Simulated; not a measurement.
# O2Pa2Br6, r2SCAN: a self-consistent calculation at fixed positions

Program: an electronic-structure code (development build), plane waves with its own PAW datasets. The cell matches entry 2106490 of the Crystallography Open Database, at 1.025 times its volume per atom.

## Input

Lengths are in Å, energies in eV and positions fractional. Keys for the starting density, mixing and convergence are left out.

```yaml
crystal:
  lattice:
    - [0.0, 3.902688, 0.0]
    - [8.524716, -1.951344, 0.0]
    - [3.777975, 0.0, -8.618739]
  atoms:
    - { symbol: O, position: [0.731, 0.462, 0.579] }
    - { symbol: O, position: [0.269, 0.538, 0.421] }
    - { symbol: Pa, position: [0.196, 0.392, 0.6849] }
    - { symbol: Pa, position: [0.804, 0.608, 0.3151] }
    - { symbol: Br, position: [0.33, 0.66, 0.7505] }
    - { symbol: Br, position: [0.67, 0.34, 0.2495] }
    - { symbol: Br, position: [0.6169, 0.2338, 0.9341] }
    - { symbol: Br, position: [0.3831, 0.7662, 0.0659] }
    - { symbol: Br, position: [0.0479, 0.0958, 0.6497] }
    - { symbol: Br, position: [0.9521, 0.9042, 0.3503] }
kpoints:
  mp_grid: { grid: [5, 3, 2], shift: [0.5, 0.0, 0.0] }
magnetization:
  spin_polarized: false
scf:
  occupations: { method: fermi_dirac }
  lower_state_search: "off"
hamiltonian:
  pseudopotentials: { kind: paw }
  xc: r2scan
basis:
  ecutwfc: 500
```

## Result

- Free energy: -45226.9322 eV per cell, -4522.6932 eV per atom (its zero depends on the PAW datasets)
- Energy extrapolated to zero smearing: -45226.9321 eV per cell
- Valence electrons: 80
- k-points at the start of the run: 16
- Spin: not polarised

Electrons near each atom are the smooth valence density's integral over a sphere (radii in Å: O 0.95, Pa 1.40, Br 1.40). The spheres may overlap, only waves up to 11 Å⁻¹ are summed, and the values aren't ionic charges.

| Atom | Electrons |
|---|---|
| O 1 | 5.84 |
| O 2 | 5.84 |
| Pa 3 | 9.79 |
| Pa 4 | 9.79 |
| Br 5 | 6.15 |
| Br 6 | 6.15 |
| Br 7 | 6.12 |
| Br 8 | 6.12 |
| Br 9 | 6.11 |
| Br 10 | 6.11 |

Long-wave Fourier components of the smooth valence density, as its integral over the cell times exp(-iG·r), in electrons:

| h k l | d, Å | Re | Im |
|---|---|---|---|
| 0 0 1 | 8.619 | -15.0 | 0.00 |
| 0 1 0 | 7.808 | -23.1 | 0.00 |
| 0 1 1 | 7.467 | 25.2 | 0.00 |
| 0 1 -1 | 4.891 | -0.59 | 0.00 |
| 0 1 2 | 4.643 | -1.39 | 0.00 |
| 0 0 2 | 4.309 | -10.3 | 0.00 |
| 0 2 1 | 4.256 | -18.8 | 0.00 |
| 0 2 0 | 3.904 | 3.30 | 0.00 |
| 1 0 0 | 3.786 | 0.94 | 0.00 |
| 1 -1 0 | 3.786 | 0.94 | 0.00 |
| 0 2 2 | 3.734 | 7.24 | 0.00 |
| 1 0 1 | 3.598 | 2.26 | 0.00 |
| 1 -1 -1 | 3.598 | 2.26 | 0.00 |
| 1 -1 1 | 3.349 | -19.8 | 0.00 |

This state isn't known to be the ground state.
